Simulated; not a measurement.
# ScPt3, a composed functional: a self-consistent calculation at fixed positions

Program: an electronic-structure code (development build), plane waves with its own PAW datasets. The cell is a known structure type with other elements put in, at an estimated volume. It was generated, and needn't be a real material.

## Input

Lengths are in Å, energies in eV and positions fractional. Keys for the starting density, mixing and convergence are left out.

```yaml
crystal:
  lattice:
    - [3.974994, 0.0, 0.0]
    - [0.0, 3.974994, 0.0]
    - [0.0, 0.0, 3.974994]
  atoms:
    - { symbol: Sc, position: [0.0, 0.0, 0.0] }
    - { symbol: Pt, position: [0.0, 0.5, 0.5] }
    - { symbol: Pt, position: [0.5, 0.0, 0.5] }
    - { symbol: Pt, position: [0.5, 0.5, 0.0] }
kpoints:
  mp_grid: { grid: [5, 5, 5], shift: [0.0, 0.0, 0.0] }
magnetization:
  spin_polarized: false
scf:
  occupations: { method: fermi_dirac, width: 0.0503 }
  lower_state_search: "off"
hamiltonian:
  pseudopotentials: { kind: paw }
  xc: { exchange: r2scan, correlation: pbe }
basis:
  ecutwfc: 500
```

## Result

- Free energy: -39749.6055 eV per cell, -9937.4014 eV per atom (its zero depends on the PAW datasets)
- Energy extrapolated to zero smearing: -39749.5974 eV per cell
- Valence electrons: 65
- k-points at the start of the run: 10
- Spin: not polarised

Electrons near each atom are the smooth valence density's integral over a sphere (radii in Å: Sc 1.40, Pt 1.40). The spheres may overlap, only waves up to 11 Å⁻¹ are summed, and the values aren't ionic charges.

| Atom | Electrons |
|---|---|
| Sc 1 | 9.76 |
| Pt 2 | 17.15 |
| Pt 3 | 17.15 |
| Pt 4 | 17.15 |

Long-wave Fourier components of the smooth valence density, as its integral over the cell times exp(-iG·r), in electrons:

| h k l | d, Å | Re | Im |
|---|---|---|---|
| 0 0 1 | 3.975 | -5.66 | 0.00 |
| 0 1 0 | 3.975 | -5.66 | 0.00 |
| 1 0 0 | 3.975 | -5.66 | 0.00 |
| 0 1 1 | 2.811 | -4.31 | 0.00 |
| 0 1 -1 | 2.811 | -4.31 | 0.00 |
| 1 0 1 | 2.811 | -4.31 | 0.00 |
| 1 0 -1 | 2.811 | -4.31 | 0.00 |
| 1 1 0 | 2.811 | -4.31 | 0.00 |
| 1 -1 0 | 2.811 | -4.31 | 0.00 |
| 1 1 1 | 2.295 | 28.6 | 0.00 |
| 1 1 -1 | 2.295 | 28.6 | 0.00 |
| 1 -1 1 | 2.295 | 28.6 | 0.00 |
| 1 -1 -1 | 2.295 | 28.6 | 0.00 |
| 0 0 2 | 1.988 | 22.9 | 0.00 |

This state isn't known to be the ground state.
